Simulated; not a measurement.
# PdCs2Br6, PBEsol: a self-consistent calculation at fixed positions

Program: an electronic-structure code (development build), plane waves with its own PAW datasets. The cell is a known structure type with other elements put in, then strained and with its atoms displaced. It was generated, and needn't be a real material.

## Input

Lengths are in Å, energies in eV and positions fractional. Keys for the starting density, mixing and convergence are left out.

```yaml
crystal:
  lattice:
    - [-0.064656, 5.253474, 5.331115]
    - [5.102034, -0.015899, 5.282358]
    - [5.162517, 5.2652, -0.076382]
  atoms:
    - { symbol: Pd, position: [0.01336, 0.994789, 0.994541] }
    - { symbol: Cs, position: [0.258669, 0.24082, 0.25376] }
    - { symbol: Cs, position: [0.749982, 0.747037, 0.746703] }
    - { symbol: Br, position: [0.774869, 0.241021, 0.207807] }
    - { symbol: Br, position: [0.233187, 0.755041, 0.233377] }
    - { symbol: Br, position: [0.234686, 0.771771, 0.764787] }
    - { symbol: Br, position: [0.761907, 0.234594, 0.766108] }
    - { symbol: Br, position: [0.224515, 0.231787, 0.77028] }
    - { symbol: Br, position: [0.75046, 0.766344, 0.233649] }
kpoints:
  mp_grid: { grid: [3, 3, 3], shift: [0.0, 0.5, 0.5] }
magnetization:
  spin_polarized: false
scf:
  occupations: { method: fermi_dirac }
  lower_state_search: "off"
hamiltonian:
  pseudopotentials: { kind: paw }
  xc: pbesol
basis:
  ecutwfc: 420
```

## Result

- Free energy: -34506.0242 eV per cell, -3834.0027 eV per atom (its zero depends on the PAW datasets)
- Energy extrapolated to zero smearing: -34506.0163 eV per cell
- Valence electrons: 78
- k-points at the start of the run: 14
- Spin: not polarised

Electrons near each atom are the smooth valence density's integral over a sphere (radii in Å: Pd 1.40, Cs 1.40, Br 1.40). The spheres may overlap, only waves up to 11 Å⁻¹ are summed, and the values aren't ionic charges.

| Atom | Electrons |
|---|---|
| Pd 1 | 17.53 |
| Cs 2 | 6.69 |
| Cs 3 | 6.69 |
| Br 4 | 6.12 |
| Br 5 | 6.08 |
| Br 6 | 6.14 |
| Br 7 | 6.03 |
| Br 8 | 6.08 |
| Br 9 | 6.00 |

Long-wave Fourier components of the smooth valence density, as its integral over the cell times exp(-iG·r), in electrons:

| h k l | d, Å | Re | Im |
|---|---|---|---|
| 0 0 1 | 6.127 | 20.1 | 0.68 |
| 1 0 0 | 6.110 | 18.9 | -1.21 |
| 0 1 0 | 6.034 | 19.2 | 0.53 |
| 1 1 1 | 6.010 | 20.2 | -0.05 |
| 1 1 0 | 5.344 | 13.8 | -2.05 |
| 1 0 1 | 5.267 | 13.8 | 0.68 |
| 0 1 1 | 5.163 | 13.9 | 0.41 |
| 0 1 -1 | 3.761 | 14.0 | -1.05 |
| 1 0 -1 | 3.758 | 14.3 | -1.52 |
| 2 1 1 | 3.741 | 14.1 | -3.30 |
| 1 -1 0 | 3.689 | 13.8 | -1.48 |
| 1 1 2 | 3.686 | 14.3 | -0.39 |
| 1 2 1 | 3.670 | 13.9 | 0.81 |
| 1 1 -1 | 3.234 | 12.1 | -1.41 |

This state isn't known to be the ground state.
